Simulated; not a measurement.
# CdMgH2Re6, PBEsol: a self-consistent calculation at fixed positions

Program: an electronic-structure code (development build), plane waves with its own PAW datasets. The cell is a known structure type with other elements put in, at an estimated volume. It was generated, and needn't be a real material.

## Input

Lengths are in Å, energies in eV and positions fractional. Keys for the starting density, mixing and convergence are left out.

```yaml
crystal:
  lattice:
    - [2.672966, 4.629709, 0.0]
    - [-2.672966, 4.629709, 0.0]
    - [0.0, -3.086473, 5.834609]
  atoms:
    - { symbol: Cd, position: [0.0, 0.0, 0.0] }
    - { symbol: Mg, position: [0.5, 0.5, 0.5] }
    - { symbol: H, position: [0.2435, 0.2435, 0.7305] }
    - { symbol: H, position: [0.7565, 0.7565, 0.2695] }
    - { symbol: Re, position: [0.7618, 0.7662, 0.8367] }
    - { symbol: Re, position: [0.3087, 0.7618, 0.8367] }
    - { symbol: Re, position: [0.7662, 0.3087, 0.8367] }
    - { symbol: Re, position: [0.2382, 0.2338, 0.1633] }
    - { symbol: Re, position: [0.6913, 0.2382, 0.1633] }
    - { symbol: Re, position: [0.2338, 0.6913, 0.1633] }
kpoints:
  mp_grid: { grid: [4, 4, 3], shift: [0.0, 0.0, 0.5] }
magnetization:
  spin_polarized: false
scf:
  occupations: { method: gaussian, width: 0.1337 }
  lower_state_search: "off"
hamiltonian:
  pseudopotentials: { kind: paw }
  xc: pbesol
basis:
  ecutwfc: 420
```

## Result

- Free energy: -74492.9006 eV per cell, -7449.2901 eV per atom (its zero depends on the PAW datasets)
- Energy extrapolated to zero smearing: -74492.8678 eV per cell
- Valence electrons: 122
- k-points at the start of the run: 26
- Spin: not polarised

Electrons near each atom are the smooth valence density's integral over a sphere (radii in Å: Cd 1.40, Mg 1.40, H 0.66, Re 1.40). The spheres may overlap, only waves up to 11 Å⁻¹ are summed, and the values aren't ionic charges.

| Atom | Electrons |
|---|---|
| Cd 1 | 25.67 |
| Mg 2 | 10.20 |
| H 3 | 0.42 |
| H 4 | 0.42 |
| Re 5 | 15.18 |
| Re 6 | 15.17 |
| Re 7 | 15.17 |
| Re 8 | 15.18 |
| Re 9 | 15.17 |
| Re 10 | 15.17 |

Long-wave Fourier components of the smooth valence density, as its integral over the cell times exp(-iG·r), in electrons:

| h k l | d, Å | Re | Im |
|---|---|---|---|
| 0 0 1 | 5.835 | 47.9 | 0.00 |
| 0 1 0 | 4.476 | 3.95 | 0.00 |
| 1 0 0 | 4.476 | 3.95 | 0.00 |
| 1 1 -1 | 4.476 | 3.95 | 0.00 |
| 0 1 -1 | 4.092 | 39.6 | 0.00 |
| 1 0 -1 | 4.092 | 39.6 | 0.00 |
| 1 1 0 | 4.092 | 39.6 | 0.00 |
| 0 1 1 | 3.180 | 4.75 | 0.00 |
| 1 0 1 | 3.180 | 4.75 | 0.00 |
| 1 1 -2 | 3.180 | 4.75 | 0.00 |
| 0 0 2 | 2.917 | -2.83 | 0.00 |
| 0 1 -2 | 2.792 | 22.0 | 0.00 |
| 1 0 -2 | 2.792 | 22.0 | 0.00 |
| 1 1 1 | 2.792 | 22.0 | 0.00 |

This state isn't known to be the ground state.
